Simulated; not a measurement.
# MnBr2O2H4, PBE: a self-consistent calculation at fixed positions

Program: an electronic-structure code (development build), plane waves with its own PAW datasets. The cell is a known structure type with other elements put in, then strained and with its atoms displaced. It was generated, and needn't be a real material.

## Input

Lengths are in Å, energies in eV and positions fractional. Keys for the starting density, mixing and convergence are left out.

```yaml
crystal:
  lattice:
    - [4.092948, 4.654094, -0.06479]
    - [3.886221, -4.480044, 0.032735]
    - [0.614995, 0.053508, -3.799757]
  atoms:
    - { symbol: Mn, position: [0.001706, 0.9888, 0.988941] }
    - { symbol: Br, position: [0.236514, 0.247776, 0.44441] }
    - { symbol: Br, position: [0.757641, 0.763224, 0.544181] }
    - { symbol: O, position: [0.232352, 0.743346, 0.024978] }
    - { symbol: O, position: [0.761138, 0.243723, 0.001077] }
    - { symbol: H, position: [0.413621, 0.796301, 0.868815] }
    - { symbol: H, position: [0.21748, 0.608467, 0.095917] }
    - { symbol: H, position: [0.60101, 0.217475, 0.113686] }
    - { symbol: H, position: [0.78372, 0.408484, 0.909181] }
kpoints:
  mp_grid: { grid: [3, 3, 5], shift: [0.5, 0.5, 0.0] }
magnetization:
  spin_polarized: false
scf:
  occupations: { method: fermi_dirac }
  lower_state_search: "off"
hamiltonian:
  pseudopotentials: { kind: paw }
  xc: pbe
basis:
  ecutwfc: 420
```

## Result

- Free energy: -10662.5307 eV per cell, -1184.7256 eV per atom (its zero depends on the PAW datasets)
- Energy extrapolated to zero smearing: -10662.4031 eV per cell
- Valence electrons: 45
- k-points at the start of the run: 23
- Spin: not polarised

Electrons near each atom are the smooth valence density's integral over a sphere (radii in Å: Mn 1.40, Br 1.40, O 0.95, H 0.66). The spheres may overlap, only waves up to 11 Å⁻¹ are summed, and the values aren't ionic charges.

| Atom | Electrons |
|---|---|
| Mn 1 | 13.99 |
| Br 2 | 6.05 |
| Br 3 | 6.05 |
| O 4 | 5.98 |
| O 5 | 5.92 |
| H 6 | 0.62 |
| H 7 | 1.56 |
| H 8 | 0.92 |
| H 9 | 0.98 |

Long-wave Fourier components of the smooth valence density, as its integral over the cell times exp(-iG·r), in electrons:

| h k l | d, Å | Re | Im |
|---|---|---|---|
| 1 0 0 | 6.081 | 14.2 | -0.07 |
| 0 1 0 | 5.843 | 12.9 | 0.93 |
| 1 -1 0 | 4.563 | 9.19 | -0.34 |
| 1 1 0 | 3.933 | 14.6 | 1.41 |
| 0 0 1 | 3.797 | 15.7 | -0.27 |
| 1 0 1 | 3.444 | 7.96 | 0.51 |
| 0 1 1 | 3.353 | 8.23 | 1.55 |
| 2 0 0 | 3.041 | -4.96 | -0.84 |
| 0 1 -1 | 3.038 | 11.1 | -0.18 |
| 1 0 -1 | 3.035 | 13.1 | -0.62 |
| 1 1 1 | 2.986 | 25.9 | 1.18 |
| 1 -1 1 | 2.949 | -4.94 | 0.29 |
| 0 2 0 | 2.921 | -4.77 | 1.12 |
| 1 -1 -1 | 2.889 | -4.66 | -2.23 |

This state isn't known to be the ground state.
